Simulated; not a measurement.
# Au2Br6Rb2, a composed functional: a self-consistent calculation at fixed positions

Program: an electronic-structure code (development build), plane waves with its own PAW datasets. The cell is a known structure type with other elements put in, then strained and with its atoms displaced. It was generated, and needn't be a real material.

## Input

Lengths are in Å, energies in eV and positions fractional. Keys for the starting density, mixing and convergence are left out.

```yaml
crystal:
  lattice:
    - [-0.216005, 7.403906, -0.084968]
    - [7.539446, -0.216005, -0.072376]
    - [3.714459, 3.655865, -5.716123]
  atoms:
    - { symbol: Au, position: [0.985237, 0.983814, 0.02035] }
    - { symbol: Au, position: [0.518195, 0.500561, 0.979521] }
    - { symbol: Br, position: [0.227554, 0.195273, 0.02818] }
    - { symbol: Br, position: [0.195603, 0.763611, 0.013403] }
    - { symbol: Br, position: [0.756251, 0.7777, 0.020229] }
    - { symbol: Br, position: [0.79358, 0.216882, 0.988033] }
    - { symbol: Br, position: [0.720166, 0.70704, 0.582853] }
    - { symbol: Br, position: [0.294208, 0.28625, 0.435456] }
    - { symbol: Rb, position: [0.749508, 0.265919, 0.491759] }
    - { symbol: Rb, position: [0.251678, 0.755671, 0.494318] }
kpoints:
  mp_grid: { grid: [3, 3, 3], shift: [0.0, 0.5, 0.5] }
magnetization:
  spin_polarized: false
scf:
  occupations: { method: fermi_dirac }
  lower_state_search: "off"
hamiltonian:
  pseudopotentials: { kind: paw }
  xc: { exchange: { slater: 0.15, rpw86: 0.85 }, correlation: pbe }
basis:
  ecutwfc: 420
```

## Result

- Free energy: -49642.2900 eV per cell, -4964.2290 eV per atom (its zero depends on the PAW datasets)
- Energy extrapolated to zero smearing: -49642.2895 eV per cell
- Valence electrons: 98
- k-points at the start of the run: 14
- Spin: not polarised

Electrons near each atom are the smooth valence density's integral over a sphere (radii in Å: Au 1.40, Br 1.40, Rb 1.40). The spheres may overlap, only waves up to 11 Å⁻¹ are summed, and the values aren't ionic charges.

| Atom | Electrons |
|---|---|
| Au 1 | 18.31 |
| Au 2 | 17.94 |
| Br 3 | 6.19 |
| Br 4 | 6.18 |
| Br 5 | 6.33 |
| Br 6 | 6.21 |
| Br 7 | 6.30 |
| Br 8 | 6.06 |
| Rb 9 | 7.42 |
| Rb 10 | 7.42 |

Long-wave Fourier components of the smooth valence density, as its integral over the cell times exp(-iG·r), in electrons:

| h k l | d, Å | Re | Im |
|---|---|---|---|
| 0 1 1 | 6.319 | 3.18 | -2.45 |
| 1 0 1 | 6.249 | 0.82 | -0.53 |
| 0 1 0 | 6.204 | 1.12 | 2.04 |
| 1 0 0 | 6.117 | 1.69 | 3.67 |
| 0 0 1 | 5.636 | 30.5 | -1.74 |
| 1 -1 0 | 5.435 | 30.3 | -3.61 |
| 1 1 1 | 5.128 | 29.2 | 1.82 |
| 1 -1 1 | 3.917 | 31.5 | -0.79 |
| 1 -1 -1 | 3.907 | 31.8 | -0.27 |
| 1 1 2 | 3.850 | 31.3 | 4.31 |
| 0 2 1 | 3.764 | 31.3 | 0.60 |
| 1 1 0 | 3.738 | 30.6 | 0.14 |
| 2 0 1 | 3.697 | 30.6 | -1.38 |
| 0 1 2 | 3.389 | 7.85 | -5.86 |

This state isn't known to be the ground state.
